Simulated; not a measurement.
# NaSe, a composed functional: a self-consistent calculation at fixed positions

Program: an electronic-structure code (development build), plane waves with its own PAW datasets. The cell is a known structure type with other elements put in, then strained and with its atoms displaced. It was generated, and needn't be a real material.

## Input

Lengths are in Å, energies in eV and positions fractional. Keys for the starting density, mixing and convergence are left out.

```yaml
crystal:
  lattice:
    - [-0.0134, 2.783847, 2.548531]
    - [2.561212, -0.007373, 2.542504]
    - [2.558329, 2.774937, -0.00449]
  atoms:
    - { symbol: Na, position: [0.002087, 0.034516, 0.988683] }
    - { symbol: Se, position: [0.51053, 0.517045, 0.48329] }
kpoints:
  mp_grid: { grid: [6, 6, 6], shift: [0.5, 0.0, 0.0] }
magnetization:
  spin_polarized: false
scf:
  occupations: { method: fermi_dirac }
  lower_state_search: "off"
hamiltonian:
  pseudopotentials: { kind: paw }
  xc:
    exchange: { pbe: { weight: 1.0, kappa: 0.798, mu: 0.2313 } }
    correlation: lda
basis:
  ecutwfc: 420
```

## Result

- Free energy: -7012.7146 eV per cell, -3506.3573 eV per atom (its zero depends on the PAW datasets)
- Energy extrapolated to zero smearing: -7012.6795 eV per cell
- Valence electrons: 25
- k-points at the start of the run: 108
- Spin: not polarised

Electrons near each atom are the smooth valence density's integral over a sphere (radii in Å: Na 1.40, Se 1.40). The spheres may overlap, only waves up to 11 Å⁻¹ are summed, and the values aren't ionic charges.

| Atom | Electrons |
|---|---|
| Na 1 | 8.69 |
| Se 2 | 15.04 |

Long-wave Fourier components of the smooth valence density, as its integral over the cell times exp(-iG·r), in electrons:

| h k l | d, Å | Re | Im |
|---|---|---|---|
| 1 0 0 | 3.043 | -4.31 | 0.64 |
| 0 1 0 | 3.033 | -4.41 | -0.27 |
| 0 0 1 | 3.030 | -4.27 | -0.68 |
| 1 1 1 | 3.023 | -4.36 | -0.31 |
| 1 0 1 | 2.783 | 16.8 | 0.78 |
| 0 1 1 | 2.566 | 15.9 | -0.92 |
| 1 1 0 | 2.548 | 15.6 | -3.08 |
| 1 -1 0 | 1.892 | 12.3 | 1.33 |
| 1 1 2 | 1.881 | 12.4 | -0.17 |
| 2 1 1 | 1.880 | 12.2 | -1.84 |
| 0 1 -1 | 1.879 | 12.0 | -2.97 |
| 1 0 -1 | 1.812 | 11.8 | -1.61 |
| 1 2 1 | 1.804 | 11.4 | -3.01 |
| 2 0 1 | 1.655 | -1.82 | 0.38 |

This state isn't known to be the ground state.
